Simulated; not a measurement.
# Cs4SnAs4, r2SCAN: a self-consistent calculation at fixed positions

Program: an electronic-structure code (development build), plane waves with its own PAW datasets. The cell is a crystal's, with a point defect. It was generated, and needn't be a real material.

## Input

Lengths are in Å, energies in eV and positions fractional. Keys for the starting density, mixing and convergence are left out.

```yaml
crystal:
  lattice:
    - [-0.062564, 0.079047, 7.090285]
    - [7.494384, -3.913005, 3.435243]
    - [7.4453, 3.701389, -3.567128]
  atoms:
    - { symbol: Cs, position: [0.308821, 0.023789, 0.646049] }
    - { symbol: Cs, position: [0.659975, 0.979971, 0.304232] }
    - { symbol: Cs, position: [0.157859, 0.692634, 0.999074] }
    - { symbol: Cs, position: [0.841213, 0.293926, 0.977947] }
    - { symbol: Sn, position: [0.185246, 0.526609, 0.483546] }
    - { symbol: As, position: [0.341676, 0.773013, 0.416921] }
    - { symbol: As, position: [0.649169, 0.2543, 0.549121] }
    - { symbol: As, position: [0.150224, 0.436702, 0.75709] }
    - { symbol: As, position: [0.828096, 0.60405, 0.229366] }
kpoints:
  mp_grid: { grid: [4, 3, 3], shift: [0.0, 0.0, 0.5] }
magnetization:
  spin_polarized: false
scf:
  occupations: { method: gaussian, width: 0.0291 }
  lower_state_search: "off"
hamiltonian:
  pseudopotentials: { kind: paw }
  xc: r2scan
basis:
  ecutwfc: 500
```

## Result

- Free energy: -48240.9748 eV per cell, -5360.1083 eV per atom (its zero depends on the PAW datasets)
- Energy extrapolated to zero smearing: -48240.9718 eV per cell
- Valence electrons: 110
- k-points at the start of the run: 19
- Spin: not polarised

Electrons near each atom are the smooth valence density's integral over a sphere (radii in Å: Cs 1.40, Sn 1.40, As 1.40). The spheres may overlap, only waves up to 11 Å⁻¹ are summed, and the values aren't ionic charges.

| Atom | Electrons |
|---|---|
| Cs 1 | 6.67 |
| Cs 2 | 6.69 |
| Cs 3 | 6.67 |
| Cs 4 | 6.67 |
| Sn 5 | 12.45 |
| As 6 | 13.77 |
| As 7 | 13.72 |
| As 8 | 13.93 |
| As 9 | 14.11 |

Long-wave Fourier components of the smooth valence density, as its integral over the cell times exp(-iG·r), in electrons:

| h k l | d, Å | Re | Im |
|---|---|---|---|
| 0 1 1 | 7.467 | 25.7 | -2.76 |
| 0 1 0 | 6.917 | -24.9 | 4.64 |
| 0 0 1 | 6.759 | -27.7 | -3.90 |
| 1 0 -1 | 6.446 | -1.83 | 9.01 |
| 1 1 0 | 6.361 | -4.72 | 11.6 |
| 1 0 0 | 5.270 | 4.60 | -10.4 |
| 1 1 -1 | 5.155 | 0.90 | -9.94 |
| 1 -1 -1 | 4.373 | 26.4 | -4.08 |
| 1 2 0 | 4.255 | 24.6 | -18.4 |
| 1 1 1 | 4.242 | -17.0 | -7.40 |
| 0 2 1 | 4.234 | -16.4 | 3.42 |
| 1 0 -2 | 4.229 | -21.8 | -8.37 |
| 0 1 2 | 4.126 | -11.6 | -5.64 |
| 1 -1 -2 | 4.107 | -2.93 | 10.2 |

This state isn't known to be the ground state.
